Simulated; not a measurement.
# Au2Cr2S4, r2SCAN +U: a self-consistent calculation at fixed positions

Program: an electronic-structure code (development build), plane waves with its own PAW datasets. The cell is a known structure type with other elements put in, then strained and with its atoms displaced. It was generated, and needn't be a real material.

## Input

Lengths are in Å, energies in eV and positions fractional. Keys for the starting density, mixing and convergence are left out.

```yaml
crystal:
  lattice:
    - [3.706309, 0.065512, -0.033997]
    - [0.07372, 4.309075, -0.064951]
    - [-0.075348, -0.127925, 8.473802]
  atoms:
    - { symbol: Au, position: [0.26765, 0.785303, 0.322479] }
    - { symbol: Au, position: [0.765569, 0.246121, 0.69038] }
    - { symbol: Cr, position: [0.80131, 0.2449, 0.121568] }
    - { symbol: Cr, position: [0.271156, 0.782168, 0.915585] }
    - { symbol: S, position: [0.809096, 0.694208, 0.048114] }
    - { symbol: S, position: [0.238071, 0.266201, 0.924442] }
    - { symbol: S, position: [0.735782, 0.2189, 0.362662] }
    - { symbol: S, position: [0.314233, 0.769198, 0.647194] }
kpoints:
  mp_grid: { grid: [5, 4, 2], shift: [0.5, 0.5, 0.5] }
magnetization:
  spin_polarized: false
scf:
  occupations: { method: gaussian, width: 0.0135 }
  lower_state_search: "off"
hamiltonian:
  pseudopotentials: { kind: paw }
  xc: r2scan
  hubbard:
    projectors: all-electron-ortho-atomic
    sites: [{ species: Au, l: d, u_eff: 4.16 }]
basis:
  ecutwfc: 500
```

## Result

- Free energy: -36712.1323 eV per cell, -4589.0165 eV per atom (its zero depends on the PAW datasets)
- Energy extrapolated to zero smearing: -36712.1321 eV per cell
- Valence electrons: 90
- k-points at the start of the run: 20
- Spin: not polarised

Electrons near each atom are the smooth valence density's integral over a sphere (radii in Å: Au 1.40, Cr 1.40, S 1.32). The spheres may overlap, only waves up to 11 Å⁻¹ are summed, and the values aren't ionic charges.

| Atom | Electrons |
|---|---|
| Au 1 | 17.75 |
| Au 2 | 17.75 |
| Cr 3 | 14.01 |
| Cr 4 | 14.24 |
| S 5 | 5.95 |
| S 6 | 5.78 |
| S 7 | 5.41 |
| S 8 | 5.26 |

Eigenvalues of the Hubbard occupation matrices (for one spin):

- Au 1 5d: 0.97 0.98 0.99 0.99 0.99
- Au 2 5d: 0.97 0.98 0.98 0.99 0.99

Long-wave Fourier components of the smooth valence density, as its integral over the cell times exp(-iG·r), in electrons:

| h k l | d, Å | Re | Im |
|---|---|---|---|
| 0 0 1 | 8.470 | 9.65 | -0.78 |
| 0 1 0 | 4.306 | 5.70 | -0.70 |
| 0 0 2 | 4.235 | -10.1 | 1.20 |
| 0 1 -1 | 3.885 | -11.3 | 2.21 |
| 0 1 1 | 3.793 | 7.98 | -0.91 |
| 1 0 0 | 3.704 | 1.65 | -0.41 |
| 1 0 -1 | 3.416 | 8.51 | 0.38 |
| 1 0 1 | 3.373 | -1.39 | -2.50 |
| 0 1 -2 | 3.065 | 24.2 | 2.17 |
| 0 1 2 | 2.975 | -27.9 | 9.57 |
| 1 1 0 | 2.857 | 38.6 | -10.6 |
| 0 0 3 | 2.823 | 20.9 | -0.12 |
| 1 0 -2 | 2.812 | -30.7 | 0.58 |
| 1 0 2 | 2.765 | 31.6 | -9.88 |

This state isn't known to be the ground state.
